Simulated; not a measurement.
# As4Se4Ce4, a composed functional: a self-consistent calculation at fixed positions

Program: an electronic-structure code (development build), plane waves with its own PAW datasets. The cell is a slab in vacuum. It was generated, and needn't be a real material.

## Input

Lengths are in Å, energies in eV and positions fractional. Keys for the starting density, mixing and convergence are left out.

```yaml
crystal:
  lattice:
    - [4.238452, 0.0, 0.0]
    - [-0.001367, 3.930787, 0.0]
    - [0.0, 0.0, 30.22824]
  atoms:
    - { symbol: As, position: [0.989291, 0.002156, 0.03881] }
    - { symbol: As, position: [0.000652, 0.032742, 0.331988] }
    - { symbol: As, position: [0.511592, 0.550254, 0.036779] }
    - { symbol: As, position: [0.499355, 0.695176, 0.336039] }
    - { symbol: Se, position: [0.470967, 0.092577, 0.22425] }
    - { symbol: Se, position: [0.561597, 0.197426, 0.509646] }
    - { symbol: Se, position: [0.972594, 0.525799, 0.14202] }
    - { symbol: Se, position: [0.035731, 0.657938, 0.424705] }
    - { symbol: Ce, position: [0.532895, 0.996473, 0.112725] }
    - { symbol: Ce, position: [0.524349, 0.234756, 0.407896] }
    - { symbol: Ce, position: [0.051054, 0.59067, 0.242128] }
    - { symbol: Ce, position: [0.046817, 0.646169, 0.534194] }
kpoints:
  mp_grid: { grid: [4, 5, 1], shift: [0.5, 0.5, 0.0] }
magnetization:
  spin_polarized: false
scf:
  occupations: { method: fermi_dirac }
  lower_state_search: "off"
hamiltonian:
  pseudopotentials: { kind: paw }
  xc:
    exchange: { pbe: { weight: 1.0, kappa: 0.863, mu: 0.1396 } }
    correlation: pbe
basis:
  ecutwfc: 420
```

## Result

- Free energy: -66951.3971 eV per cell, -5579.2831 eV per atom (its zero depends on the PAW datasets)
- Energy extrapolated to zero smearing: -66950.9306 eV per cell
- Valence electrons: 172
- k-points at the start of the run: 10
- Spin: not polarised

Electrons near each atom are the smooth valence density's integral over a sphere (radii in Å: As 1.40, Se 1.40, Ce 1.40). The spheres may overlap, only waves up to 11 Å⁻¹ are summed, and the values aren't ionic charges.

| Atom | Electrons |
|---|---|
| As 1 | 13.81 |
| As 2 | 14.01 |
| As 3 | 13.85 |
| As 4 | 14.11 |
| Se 5 | 15.16 |
| Se 6 | 15.11 |
| Se 7 | 15.09 |
| Se 8 | 15.14 |
| Ce 9 | 9.34 |
| Ce 10 | 9.44 |
| Ce 11 | 9.35 |
| Ce 12 | 9.33 |

Long-wave Fourier components of the smooth valence density, as its integral over the cell times exp(-iG·r), in electrons:

| h k l | d, Å | Re | Im |
|---|---|---|---|
| 0 0 1 | 30.228 | -15.4 | -90.8 |
| 0 0 2 | 15.114 | 23.7 | -3.97 |
| 0 0 3 | 10.076 | -2.10 | -27.6 |
| 0 0 4 | 7.557 | 10.1 | -21.9 |
| 0 0 5 | 6.046 | -1.38 | -2.55 |
| 0 0 6 | 5.038 | 12.5 | -32.6 |
| 0 0 7 | 4.318 | -9.64 | -3.74 |
| 1 0 0 | 4.239 | 0.11 | 1.75 |
| 1 0 1 | 4.197 | -0.80 | 1.35 |
| 1 0 -1 | 4.197 | 3.56 | 3.59 |
| 1 0 2 | 4.081 | 4.50 | 7.18 |
| 1 0 -2 | 4.081 | -4.73 | 7.72 |
| 0 1 0 | 3.931 | 0.99 | 7.98 |
| 1 0 3 | 3.907 | 6.06 | -11.3 |

This state isn't known to be the ground state.
